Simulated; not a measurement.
# Br2F6Rb2Hg2, r2SCAN: a self-consistent calculation at fixed positions

Program: an electronic-structure code (development build), plane waves with its own PAW datasets. The cell is a known structure type with other elements put in, then strained and with its atoms displaced. It was generated, and needn't be a real material.

## Input

Lengths are in Å, energies in eV and positions fractional. Keys for the starting density, mixing and convergence are left out.

```yaml
crystal:
  lattice:
    - [7.546518, 0.01536, 0.040658]
    - [-1.019712, 4.300435, -0.02283]
    - [-2.934448, -2.43773, 7.875329]
  atoms:
    - { symbol: Br, position: [0.763002, 0.416433, 0.066327] }
    - { symbol: Br, position: [0.189687, 0.5684, 0.924399] }
    - { symbol: F, position: [0.422917, 0.413563, 0.296764] }
    - { symbol: F, position: [0.543029, 0.563117, 0.678736] }
    - { symbol: Rb, position: [0.694837, 0.973688, 0.334714] }
    - { symbol: Rb, position: [0.28937, 0.968445, 0.635102] }
    - { symbol: Hg, position: [0.171053, 0.322969, 0.187445] }
    - { symbol: Hg, position: [0.827143, 0.694193, 0.788644] }
    - { symbol: F, position: [0.107095, 0.337912, 0.417713] }
    - { symbol: F, position: [0.875152, 0.71484, 0.588074] }
    - { symbol: F, position: [0.206005, 0.716499, 0.289314] }
    - { symbol: F, position: [0.755624, 0.208077, 0.69068] }
kpoints:
  mp_grid: { grid: [3, 5, 3], shift: [0.0, 0.0, 0.5] }
magnetization:
  spin_polarized: false
scf:
  occupations: { method: fermi_dirac }
  lower_state_search: "off"
hamiltonian:
  pseudopotentials: { kind: paw }
  xc: r2scan
basis:
  ecutwfc: 500
```

## Result

- Free energy: -44650.8098 eV per cell, -3720.9008 eV per atom (its zero depends on the PAW datasets)
- Energy extrapolated to zero smearing: -44650.6552 eV per cell
- Valence electrons: 114
- k-points at the start of the run: 23
- Spin: not polarised

Electrons near each atom are the smooth valence density's integral over a sphere (radii in Å: Br 1.40, F 0.96, Rb 1.40, Hg 1.40). The spheres may overlap, only waves up to 11 Å⁻¹ are summed, and the values aren't ionic charges.

| Atom | Electrons |
|---|---|
| Br 1 | 5.97 |
| Br 2 | 6.01 |
| F 3 | 6.90 |
| F 4 | 6.73 |
| Rb 5 | 7.47 |
| Rb 6 | 7.47 |
| Hg 7 | 19.76 |
| Hg 8 | 18.88 |
| F 9 | 6.68 |
| F 10 | 6.75 |
| F 11 | 6.93 |
| F 12 | 6.71 |

Long-wave Fourier components of the smooth valence density, as its integral over the cell times exp(-iG·r), in electrons:

| h k l | d, Å | Re | Im |
|---|---|---|---|
| 0 0 1 | 7.881 | -7.51 | 0.02 |
| 1 0 0 | 6.751 | 14.8 | -0.14 |
| 1 0 -1 | 6.564 | 40.5 | -1.53 |
| 1 0 1 | 4.349 | -29.2 | -1.85 |
| 1 0 -2 | 4.200 | 4.43 | -3.46 |
| 0 1 -1 | 4.190 | 18.0 | -7.10 |
| 1 -1 0 | 4.143 | 13.9 | 3.83 |
| 0 1 0 | 4.107 | -23.6 | 2.29 |
| 0 0 2 | 3.941 | -34.4 | -6.78 |
| 1 -1 1 | 3.759 | 28.0 | 1.99 |
| 2 0 -1 | 3.671 | 20.8 | -2.63 |
| 1 -1 -1 | 3.581 | -29.6 | -1.62 |
| 0 1 -2 | 3.394 | 17.2 | -2.83 |
| 1 1 -1 | 3.389 | -11.6 | -2.99 |

This state isn't known to be the ground state.
